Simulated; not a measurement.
# MnInPd2, r2SCAN: a self-consistent calculation at fixed positions

Program: an electronic-structure code (development build), plane waves with its own PAW datasets. The cell is a known structure type with other elements put in, then strained and with its atoms displaced. It was generated, and needn't be a real material.

## Input

Lengths are in Å, energies in eV and positions fractional. Keys for the starting density, mixing and convergence are left out.

```yaml
crystal:
  lattice:
    - [0.014134, 3.382706, 3.282135]
    - [3.218928, 0.091703, 3.204565]
    - [3.26929, 3.355498, 0.041342]
  atoms:
    - { symbol: Mn, position: [0.522993, 0.487179, 0.480118] }
    - { symbol: In, position: [0.981268, 0.023227, 0.973665] }
    - { symbol: Pd, position: [0.280668, 0.275383, 0.212949] }
    - { symbol: Pd, position: [0.744366, 0.838292, 0.734616] }
kpoints:
  mp_grid: { grid: [5, 5, 5], shift: [0.5, 0.0, 0.0] }
magnetization:
  spin_polarized: false
scf:
  occupations: { method: fermi_dirac }
  lower_state_search: "off"
hamiltonian:
  pseudopotentials: { kind: paw }
  xc: r2scan
basis:
  ecutwfc: 500
```

## Result

- Free energy: -23485.7043 eV per cell, -5871.4261 eV per atom (its zero depends on the PAW datasets)
- Energy extrapolated to zero smearing: -23485.5652 eV per cell
- Valence electrons: 64
- k-points at the start of the run: 63
- Spin: not polarised

Electrons near each atom are the smooth valence density's integral over a sphere (radii in Å: Mn 1.40, In 1.40, Pd 1.40). The spheres may overlap, only waves up to 11 Å⁻¹ are summed, and the values aren't ionic charges.

| Atom | Electrons |
|---|---|
| Mn 1 | 14.20 |
| In 2 | 11.55 |
| Pd 3 | 17.30 |
| Pd 4 | 17.36 |

Long-wave Fourier components of the smooth valence density, as the integral over the cell of the density times exp(-iG·r), in electrons:

| h k l | d, Å | Re | Im |
|---|---|---|---|
| 1 1 1 | 3.819 | -6.77 | 1.64 |
| 1 0 0 | 3.799 | -5.76 | 2.98 |
| 0 0 1 | 3.757 | -0.93 | 0.30 |
| 0 1 0 | 3.680 | 2.14 | -4.09 |
| 1 0 1 | 3.321 | -6.16 | -0.08 |
| 0 1 1 | 3.236 | -4.75 | 6.98 |
| 1 1 0 | 3.221 | -3.44 | 9.51 |
| 2 1 1 | 2.356 | 31.6 | -5.56 |
| 1 1 2 | 2.341 | 31.8 | 1.44 |
| 1 0 -1 | 2.296 | 30.9 | -6.77 |
| 1 -1 0 | 2.295 | 30.1 | 4.24 |
| 0 1 -1 | 2.271 | 28.9 | -10.8 |
| 1 2 1 | 2.270 | 27.3 | -8.57 |
| 2 1 2 | 2.022 | -1.65 | 1.36 |

This state isn't known to be the ground state. Spin polarisation was switched off, and a magnetic state may lie much lower.
